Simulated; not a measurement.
# Mo6Ge4N4, r2SCAN: a self-consistent calculation at fixed positions

Program: an electronic-structure code (development build), plane waves with its own PAW datasets. The cell is a known structure type with other elements put in, at an estimated volume. It was generated, and needn't be a real material.

## Input

Lengths are in Å, energies in eV and positions fractional. Keys for the starting density, mixing and convergence are left out.

```yaml
crystal:
  lattice:
    - [7.803115, 0.0, 0.0]
    - [0.0, 3.354683, 0.0]
    - [-3.179026, 0.0, 7.705265]
  atoms:
    - { symbol: Mo, position: [0.3165, 0.25, 0.9442] }
    - { symbol: Mo, position: [0.6835, 0.75, 0.0558] }
    - { symbol: Mo, position: [0.5202, 0.25, 0.6701] }
    - { symbol: Mo, position: [0.4798, 0.75, 0.3299] }
    - { symbol: Mo, position: [0.1175, 0.25, 0.3522] }
    - { symbol: Mo, position: [0.8825, 0.75, 0.6478] }
    - { symbol: Ge, position: [0.758, 0.25, 0.3485] }
    - { symbol: Ge, position: [0.242, 0.75, 0.6515] }
    - { symbol: Ge, position: [0.9155, 0.25, 0.9441] }
    - { symbol: Ge, position: [0.0845, 0.75, 0.0559] }
    - { symbol: "N", position: [0.6804, 0.25, 0.5108] }
    - { symbol: "N", position: [0.3196, 0.75, 0.4892] }
    - { symbol: "N", position: [0.5733, 0.25, 0.1784] }
    - { symbol: "N", position: [0.4267, 0.75, 0.8216] }
kpoints:
  mp_grid: { grid: [3, 5, 3], shift: [0.5, 0.5, 0.0] }
magnetization:
  spin_polarized: false
scf:
  occupations: { method: fermi_dirac }
  lower_state_search: "off"
hamiltonian:
  pseudopotentials: { kind: paw }
  xc: r2scan
basis:
  ecutwfc: 500
```

## Result

- Free energy: -48540.2336 eV per cell, -3467.1595 eV per atom (its zero depends on the PAW datasets)
- Energy extrapolated to zero smearing: -48539.9815 eV per cell
- Valence electrons: 160
- k-points at the start of the run: 15
- Spin: not polarised

Electrons near each atom are the smooth valence density's integral over a sphere (radii in Å: Mo 1.40, Ge 1.40, N 1.02). The spheres may overlap, only waves up to 11 Å⁻¹ are summed, and the values aren't ionic charges.

| Atom | Electrons |
|---|---|
| Mo 1 | 12.46 |
| Mo 2 | 12.46 |
| Mo 3 | 12.52 |
| Mo 4 | 12.52 |
| Mo 5 | 12.38 |
| Mo 6 | 12.38 |
| Ge 7 | 14.96 |
| Ge 8 | 14.96 |
| Ge 9 | 13.61 |
| Ge 10 | 13.61 |
| N 11 | 5.17 |
| N 12 | 5.17 |
| N 13 | 5.27 |
| N 14 | 5.27 |

Long-wave Fourier components of the smooth valence density, as its integral over the cell times exp(-iG·r), in electrons:

| h k l | d, Å | Re | Im |
|---|---|---|---|
| 0 0 1 | 7.705 | 0.56 | 0.00 |
| 1 0 0 | 7.213 | -4.92 | 0.00 |
| 1 0 -1 | 6.691 | 0.57 | 0.00 |
| 1 0 1 | 4.482 | 21.5 | 0.00 |
| 1 0 -2 | 4.112 | 13.9 | 0.00 |
| 2 0 -1 | 3.885 | 33.6 | 0.00 |
| 0 0 2 | 3.853 | 11.4 | 0.00 |
| 2 0 0 | 3.607 | -3.93 | 0.00 |
| 2 0 -2 | 3.345 | 3.45 | 0.00 |
| 0 1 1 | 3.076 | -8.37 | 0.00 |
| 0 1 -1 | 3.076 | 8.37 | 0.00 |
| 1 1 0 | 3.042 | 15.8 | 0.00 |
| 1 -1 0 | 3.042 | -15.8 | 0.00 |
| 1 1 -1 | 2.999 | -0.34 | 0.00 |

This state isn't known to be the ground state.
